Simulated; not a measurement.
# Se4In2Tl2, PBE: a self-consistent calculation at fixed positions

Program: an electronic-structure code (development build), plane waves with its own PAW datasets. The cell matches entry 1538261 of the Crystallography Open Database, at 0.987 times its volume per atom.

## Input

Lengths are in Å, energies in eV and positions fractional. Keys for the starting density, mixing and convergence are left out.

```yaml
crystal:
  lattice:
    - [-3.992304, 3.992304, 3.397938]
    - [3.992304, -3.992304, 3.397938]
    - [3.992304, 3.992304, -3.397938]
  atoms:
    - { symbol: Se, position: [0.6731, 0.1731, 0.8462] }
    - { symbol: Se, position: [0.1731, 0.3269, 0.5] }
    - { symbol: Se, position: [0.3269, 0.8269, 0.1538] }
    - { symbol: Se, position: [0.8269, 0.6731, 0.5] }
    - { symbol: In, position: [0.25, 0.25, 0.0] }
    - { symbol: In, position: [0.75, 0.75, 0.0] }
    - { symbol: Tl, position: [0.75, 0.25, 0.5] }
    - { symbol: Tl, position: [0.25, 0.75, 0.5] }
kpoints:
  mp_grid: { grid: [4, 4, 3], shift: [0.5, 0.5, 0.5] }
magnetization:
  spin_polarized: false
scf:
  occupations: { method: gaussian, width: 0.2662 }
  lower_state_search: "off"
hamiltonian:
  pseudopotentials: { kind: paw }
  xc: pbe
basis:
  ecutwfc: 420
```

## Result

- Free energy: -55961.3137 eV per cell, -6995.1642 eV per atom (its zero depends on the PAW datasets)
- Energy extrapolated to zero smearing: -55961.3014 eV per cell
- Valence electrons: 116
- k-points at the start of the run: 16
- Spin: not polarised

Electrons near each atom are the smooth valence density's integral over a sphere (radii in Å: Se 1.40, In 1.40, Tl 1.40). The spheres may overlap, only waves up to 11 Å⁻¹ are summed, and the values aren't ionic charges.

| Atom | Electrons |
|---|---|
| Se 1 | 15.01 |
| Se 2 | 15.01 |
| Se 3 | 15.01 |
| Se 4 | 15.01 |
| In 5 | 11.23 |
| In 6 | 11.23 |
| Tl 7 | 11.44 |
| Tl 8 | 11.44 |

Long-wave Fourier components of the smooth valence density, as its integral over the cell times exp(-iG·r), in electrons:

| h k l | d, Å | Re | Im |
|---|---|---|---|
| 1 -1 0 | 5.646 | -11.7 | 0.00 |
| 0 0 1 | 5.646 | -11.7 | 0.00 |
| 1 -1 -1 | 3.992 | 7.28 | 0.00 |
| 1 -1 1 | 3.992 | 7.28 | 0.00 |
| 1 1 -1 | 3.398 | 15.1 | 0.00 |
| 0 1 1 | 3.161 | 32.8 | 0.00 |
| 0 1 -2 | 3.161 | -32.8 | 0.00 |
| 1 0 1 | 3.161 | -32.8 | 0.00 |
| 1 0 -2 | 3.161 | 32.8 | 0.00 |
| 1 -2 0 | 3.161 | -32.8 | 0.00 |
| 1 -2 1 | 3.161 | 32.8 | 0.00 |
| 2 -1 0 | 3.161 | 32.8 | 0.00 |
| 2 -1 -1 | 3.161 | -32.8 | 0.00 |
| 0 2 -1 | 2.911 | -10.6 | 0.00 |

This state isn't known to be the ground state.
